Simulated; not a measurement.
# K2NiO2, CAM-B3LYP: a self-consistent calculation at fixed positions

Program: an electronic-structure code (development build), plane waves with its own PAW datasets. The cell matches entry 1530497 of the Crystallography Open Database, at 1.046 times its volume per atom.

## Input

Lengths are in Å, energies in eV and positions fractional. Keys for the starting density, mixing and convergence are left out.

```yaml
crystal:
  lattice:
    - [0.0, 4.013131, 0.0]
    - [4.013131, 0.0, 0.0]
    - [2.006566, 2.006566, -6.517175]
  atoms:
    - { symbol: K, position: [0.6574, 0.6574, 0.6852], spin: 0.0 }
    - { symbol: K, position: [0.3426, 0.3426, 0.3148], spin: 0.0 }
    - { symbol: Ni, position: [0.0, 0.0, 0.0], spin: 2.0 }
    - { symbol: O, position: [0.8686, 0.8686, 0.2628], spin: 0.0 }
    - { symbol: O, position: [0.1314, 0.1314, 0.7372], spin: 0.0 }
kpoints:
  mp_grid: { grid: [5, 5, 3], shift: [0, 0, 0] }
magnetization:
  spin_polarized: true
scf:
  occupations: { method: fermi_dirac }
hamiltonian:
  pseudopotentials: { kind: paw }
  xc: cam_b3lyp
basis:
  ecutwfc: 420
```

## Result

- Free energy: -10075.2859 eV per cell, -2015.0572 eV per atom (its zero depends on the PAW datasets)
- Energy extrapolated to zero smearing: -10075.2859 eV per cell
- Valence electrons: 48
- k-points at the start of the run: 24
- Spin: collinear
- Total spin moment of the cell: about 2.0 μB

Electrons near each atom are the smooth valence density's integral over a sphere (radii in Å: K 1.40, Ni 1.38, O 0.95). The spheres may overlap, only waves up to 11 Å⁻¹ are summed, and the values aren't ionic charges. The spin moments are the program's own, from other spheres that don't overlap.

| Atom | Electrons | Spin moment, μB |
|---|---|---|
| K 1 | 7.84 | 0.00 |
| K 2 | 7.84 | 0.00 |
| Ni 3 | 18.41 | 1.43 |
| O 4 | 5.66 | 0.25 |
| O 5 | 5.66 | 0.25 |

Long-wave Fourier components of the smooth valence density, as its integral over the cell times exp(-iG·r), in electrons:

| h k l | d, Å | Re | Im |
|---|---|---|---|
| 0 0 1 | 6.517 | 9.66 | 0.00 |
| 0 1 0 | 3.836 | 15.2 | 0.00 |
| 0 1 1 | 3.836 | 15.2 | 0.00 |
| 1 0 0 | 3.836 | 15.2 | 0.00 |
| 1 0 1 | 3.836 | 15.2 | 0.00 |
| 0 0 2 | 3.259 | -3.13 | 0.00 |
| 0 1 2 | 2.948 | 16.0 | 0.00 |
| 0 1 -1 | 2.948 | 16.0 | 0.00 |
| 1 0 2 | 2.948 | 16.0 | 0.00 |
| 1 0 -1 | 2.948 | 16.0 | 0.00 |
| 1 1 1 | 2.838 | 31.4 | 0.00 |
| 1 -1 0 | 2.838 | 31.4 | 0.00 |
| 1 1 0 | 2.602 | 8.25 | 0.00 |
| 1 1 2 | 2.602 | 8.25 | 0.00 |

This state isn't known to be the ground state.
